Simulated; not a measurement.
# C2O5BH7, a composed functional: a self-consistent calculation at fixed positions

Program: an electronic-structure code (development build), plane waves with its own PAW datasets. The system is an isolated atom, molecule or cluster in a periodic box.

## Input

Lengths are in Å, energies in eV and positions fractional. Keys for the starting density, mixing and convergence are left out.

```yaml
crystal:
  lattice:
    - [15.324271, 0.0, 0.0]
    - [0.0, 17.956803, 0.0]
    - [0.0, 0.0, 14.381506]
  atoms:
    - { symbol: C, position: [0.510347716, 0.372560942, 0.440476116] }
    - { symbol: O, position: [0.417352046, 0.389332416, 0.450818426] }
    - { symbol: O, position: [0.545880555, 0.371407536, 0.526708688] }
    - { symbol: B, position: [0.559938692, 0.446865288, 0.574759091] }
    - { symbol: O, position: [0.473480212, 0.485882384, 0.592884401] }
    - { symbol: O, position: [0.46516478, 0.534070521, 0.523028678] }
    - { symbol: O, position: [0.470257391, 0.595323791, 0.560188071] }
    - { symbol: C, position: [0.569679004, 0.616173333, 0.516209415] }
    - { symbol: H, position: [0.535938115, 0.419888415, 0.409218393] }
    - { symbol: H, position: [0.516721065, 0.326056663, 0.407115599] }
    - { symbol: H, position: [0.382069418, 0.344474569, 0.474648554] }
    - { symbol: H, position: [0.617930582, 0.465533151, 0.586879123] }
    - { symbol: H, position: [0.540813906, 0.615064515, 0.443038663] }
    - { symbol: H, position: [0.578623835, 0.673943337, 0.524746971] }
    - { symbol: H, position: [0.613250456, 0.581826579, 0.528091213] }
kpoints:
  mp_grid: { grid: [1, 1, 1], shift: [0.0, 0.0, 0.0] }
magnetization:
  spin_polarized: false
scf:
  occupations: { method: gaussian, width: 0.0312 }
  lower_state_search: "off"
hamiltonian:
  pseudopotentials: { kind: paw }
  xc: { exchange: { rpbe: 0.41, b88: 0.59 }, correlation: pbe }
basis:
  ecutwfc: 420
```

## Result

- Free energy: -3605.3287 eV per cell, -240.3552 eV per atom (its zero depends on the PAW datasets)
- Energy extrapolated to zero smearing: -3605.3287 eV per cell
- Valence electrons: 48
- k-points at the start of the run: 1
- Spin: not polarised

Electrons near each atom are the smooth valence density's integral over a sphere (radii in Å: C 1.06, O 0.95, B 1.15, H 0.66). The spheres may overlap, only waves up to 11 Å⁻¹ are summed, and the values aren't ionic charges.

| Atom | Electrons |
|---|---|
| C 1 | 5.20 |
| O 2 | 5.88 |
| O 3 | 5.96 |
| B 4 | 3.78 |
| O 5 | 5.98 |
| O 6 | 6.37 |
| O 7 | 6.08 |
| C 8 | 4.53 |
| H 9 | 0.97 |
| H 10 | 1.07 |
| H 11 | 0.91 |
| H 12 | 1.01 |
| H 13 | 0.83 |
| H 14 | 0.92 |
| H 15 | 1.11 |

Long-wave Fourier components of the smooth valence density, as its integral over the cell times exp(-iG·r), in electrons:

| h k l | d, Å | Re | Im |
|---|---|---|---|
| 0 1 0 | 17.957 | -38.7 | -5.56 |
| 1 0 0 | 15.324 | -44.3 | -0.18 |
| 0 0 1 | 14.382 | -44.1 | 5.10 |
| 1 1 0 | 11.657 | 34.4 | 5.61 |
| 1 -1 0 | 11.657 | 37.2 | -4.41 |
| 0 1 1 | 11.225 | 32.3 | -0.42 |
| 0 1 -1 | 11.225 | 38.5 | 10.3 |
| 1 0 1 | 10.487 | 39.8 | -4.78 |
| 1 0 -1 | 10.487 | 41.6 | 4.98 |
| 1 1 1 | 9.056 | -27.8 | 1.12 |
| 1 1 -1 | 9.056 | -34.9 | -11.0 |
| 1 -1 1 | 9.056 | -36.4 | 8.02 |
| 1 -1 -1 | 9.056 | -31.9 | -0.21 |
| 0 2 0 | 8.978 | 16.9 | 6.79 |

This state isn't known to be the ground state.
